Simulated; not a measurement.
# Te2NaF6W, PBE: a self-consistent calculation at fixed positions

Program: an electronic-structure code (development build), plane waves with its own PAW datasets. The cell is a known structure type with other elements put in, at an estimated volume. It was generated, and needn't be a real material.

## Input

Lengths are in Å, energies in eV and positions fractional. Keys for the starting density, mixing and convergence are left out.

```yaml
crystal:
  lattice:
    - [0.0, 4.216613, 4.216613]
    - [4.216613, 0.0, 4.216613]
    - [4.216613, 4.216613, 0.0]
  atoms:
    - { symbol: Te, position: [0.25, 0.25, 0.25] }
    - { symbol: Te, position: [0.75, 0.75, 0.75] }
    - { symbol: Na, position: [0.5, 0.5, 0.5] }
    - { symbol: F, position: [0.76, 0.24, 0.24] }
    - { symbol: F, position: [0.24, 0.76, 0.24] }
    - { symbol: F, position: [0.24, 0.76, 0.76] }
    - { symbol: F, position: [0.76, 0.24, 0.76] }
    - { symbol: F, position: [0.24, 0.24, 0.76] }
    - { symbol: F, position: [0.76, 0.76, 0.24] }
    - { symbol: W, position: [0.0, 0.0, 0.0] }
kpoints:
  mp_grid: { grid: [4, 4, 4], shift: [0.0, 0.0, 0.0] }
magnetization:
  spin_polarized: false
scf:
  occupations: { method: cold, width: 0.2702 }
  lower_state_search: "off"
hamiltonian:
  pseudopotentials: { kind: paw }
  xc: pbe
basis:
  ecutwfc: 420
```

## Result

- Free energy: -30678.1171 eV per cell, -3067.8117 eV per atom (its zero depends on the PAW datasets)
- Energy extrapolated to zero smearing: -30678.0619 eV per cell
- Valence electrons: 97
- k-points at the start of the run: 8
- Spin: not polarised

Electrons near each atom are the smooth valence density's integral over a sphere (radii in Å: Te 1.40, Na 1.40, F 0.96, W 1.40). The spheres may overlap, only waves up to 11 Å⁻¹ are summed, and the values aren't ionic charges.

| Atom | Electrons |
|---|---|
| Te 1 | 13.84 |
| Te 2 | 13.84 |
| Na 3 | 8.59 |
| F 4 | 6.69 |
| F 5 | 6.69 |
| F 6 | 6.69 |
| F 7 | 6.69 |
| F 8 | 6.69 |
| F 9 | 6.69 |
| W 10 | 12.47 |

Long-wave Fourier components of the smooth valence density, as its integral over the cell times exp(-iG·r), in electrons:

| h k l | d, Å | Re | Im |
|---|---|---|---|
| 0 0 1 | 4.869 | 4.96 | 0.00 |
| 0 1 0 | 4.869 | 4.96 | 0.00 |
| 1 0 0 | 4.869 | 4.96 | 0.00 |
| 1 1 1 | 4.869 | 4.96 | 0.00 |
| 0 1 1 | 4.217 | 5.73 | 0.00 |
| 1 0 1 | 4.217 | 5.73 | 0.00 |
| 1 1 0 | 4.217 | 5.73 | 0.00 |
| 0 1 -1 | 2.982 | 21.6 | 0.00 |
| 1 0 -1 | 2.982 | 21.6 | 0.00 |
| 1 1 2 | 2.982 | 21.6 | 0.00 |
| 1 2 1 | 2.982 | 21.6 | 0.00 |
| 1 -1 0 | 2.982 | 21.6 | 0.00 |
| 2 1 1 | 2.982 | 21.6 | 0.00 |
| 0 1 2 | 2.543 | -0.93 | 0.00 |

This state isn't known to be the ground state.
